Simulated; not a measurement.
# H2Sc, r2SCAN: a self-consistent calculation at fixed positions

Program: an electronic-structure code (development build), plane waves with its own PAW datasets. The cell is a crystal's, with a point defect. It was generated, and needn't be a real material.

## Input

Lengths are in Å, energies in eV and positions fractional. Keys for the starting density, mixing and convergence are left out.

```yaml
crystal:
  lattice:
    - [-0.07641, 2.361063, 2.328604]
    - [2.283695, -0.044625, 2.296819]
    - [2.388535, 2.434119, -0.149465]
  atoms:
    - { symbol: H, position: [0.064221, 0.014419, 0.990227] }
    - { symbol: Sc, position: [0.230307, 0.339431, 0.200116] }
    - { symbol: H, position: [0.826165, 0.617426, 0.800452] }
kpoints:
  mp_grid: { grid: [6, 7, 6], shift: [0.5, 0.5, 0.5] }
magnetization:
  spin_polarized: false
scf:
  occupations: { method: fermi_dirac }
  lower_state_search: "off"
hamiltonian:
  pseudopotentials: { kind: paw }
  xc: r2scan
basis:
  ecutwfc: 500
```

## Result

- Free energy: -2173.3173 eV per cell, -724.4391 eV per atom (its zero depends on the PAW datasets)
- Energy extrapolated to zero smearing: -2173.2845 eV per cell
- Valence electrons: 13
- k-points at the start of the run: 126
- Spin: not polarised

Electrons near each atom are the smooth valence density's integral over a sphere (radii in Å: H 0.66, Sc 1.40). The spheres may overlap, only waves up to 11 Å⁻¹ are summed, and the values aren't ionic charges.

| Atom | Electrons |
|---|---|
| H 1 | 0.74 |
| Sc 2 | 9.68 |
| H 3 | 0.66 |

Long-wave Fourier components of the smooth valence density, as its integral over the cell times exp(-iG·r), in electrons:

| h k l | d, Å | Re | Im |
|---|---|---|---|
| 0 0 1 | 2.890 | 2.84 | -5.16 |
| 1 0 0 | 2.776 | 1.68 | -5.58 |
| 0 1 0 | 2.724 | -2.92 | -4.41 |
| 1 1 1 | 2.658 | 1.32 | 4.64 |
| 1 0 1 | 2.418 | -4.45 | -1.97 |
| 1 1 0 | 2.380 | -4.56 | 1.64 |
| 0 1 1 | 2.369 | -4.74 | 0.92 |
| 1 0 -1 | 1.746 | 4.04 | -0.87 |
| 0 1 -1 | 1.739 | 2.67 | -2.23 |
| 1 1 2 | 1.700 | 3.78 | 0.33 |
| 1 -1 0 | 1.685 | 2.85 | 1.50 |
| 2 1 1 | 1.657 | 3.53 | -0.43 |
| 1 2 1 | 1.619 | 2.72 | -1.75 |
| 1 1 -1 | 1.489 | -1.50 | -1.68 |

This state isn't known to be the ground state.
